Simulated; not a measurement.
# GeCu2Se4Cd, PBE with spin-orbit coupling: a self-consistent calculation at fixed positions

Program: an electronic-structure code (development build), plane waves with its own PAW datasets. The cell is strained, with displaced atoms. It was generated, and needn't be a real material.

## Input

Lengths are in Å, energies in eV and positions fractional. Keys for the starting density, mixing and convergence are left out.

```yaml
crystal:
  lattice:
    - [-0.000998, 5.766394, 0.001489]
    - [5.768036, -0.000998, 0.001235]
    - [2.882331, 2.881266, -5.540584]
  atoms:
    - { symbol: Ge, position: [0.49489, 0.494645, 0.004896] }
    - { symbol: Cu, position: [0.268093, 0.72968, 0.494278], spin: 1, spin_axis: [0.41906, 0.41891, -0.80555] }
    - { symbol: Cu, position: [0.743638, 0.252048, 0.510989], spin: 1, spin_axis: [0.41906, 0.41891, -0.80555] }
    - { symbol: Se, position: [0.371547, 0.442219, 0.744123] }
    - { symbol: Se, position: [0.568389, 0.166691, 0.222546] }
    - { symbol: Se, position: [0.84978, 0.87613, 0.725918] }
    - { symbol: Se, position: [0.133575, 0.546124, 0.294847] }
    - { symbol: Cd, position: [0.99259, 0.973741, 0.986831] }
kpoints:
  mp_grid: { grid: [4, 4, 3], shift: [0.5, 0.5, 0.5] }
magnetization:
  noncollinear: true
  spin_orbit: true
scf:
  occupations: { method: fermi_dirac }
hamiltonian:
  pseudopotentials: { kind: paw_fr }
  xc: pbe
basis:
  ecutwfc: 420
```

## Result

- Free energy: -47680.9387 eV per cell, -5960.1173 eV per atom (its zero depends on the PAW datasets)
- Energy extrapolated to zero smearing: -47680.9378 eV per cell
- Valence electrons: 136
- k-points at the start of the run: 48
- Spin: spinor wavefunctions, with every site's spin moment under 0.01 μB

Electrons near each atom are the smooth valence density's integral over a sphere (radii in Å: Ge 1.40, Cu 1.40, Se 1.40, Cd 1.40). The spheres may overlap, only waves up to 11 Å⁻¹ are summed, and the values aren't ionic charges.

| Atom | Electrons |
|---|---|
| Ge 1 | 13.57 |
| Cu 2 | 18.76 |
| Cu 3 | 18.53 |
| Se 4 | 15.30 |
| Se 5 | 15.39 |
| Se 6 | 15.16 |
| Se 7 | 15.19 |
| Cd 8 | 18.63 |

Long-wave Fourier components of the smooth valence density, as its integral over the cell times exp(-iG·r), in electrons:

| h k l | d, Å | Re | Im |
|---|---|---|---|
| 0 0 1 | 5.542 | -9.27 | 2.24 |
| 0 1 0 | 5.118 | -6.88 | -0.99 |
| 1 0 0 | 5.117 | -2.27 | -2.80 |
| 0 1 1 | 5.116 | 0.02 | 2.60 |
| 1 0 1 | 5.114 | -5.03 | 6.63 |
| 1 -1 0 | 4.079 | -2.55 | 8.01 |
| 1 1 1 | 4.077 | -5.59 | 11.0 |
| 1 1 0 | 3.285 | 51.0 | 48.2 |
| 1 -1 -1 | 3.285 | 60.2 | -48.4 |
| 1 -1 1 | 3.285 | 45.5 | 32.8 |
| 1 1 2 | 3.283 | 58.2 | -38.2 |
| 0 1 -1 | 3.112 | 17.9 | -5.29 |
| 1 0 -1 | 3.112 | 7.63 | -0.74 |
| 0 1 2 | 3.111 | 1.78 | -1.66 |

This state isn't known to be the ground state.
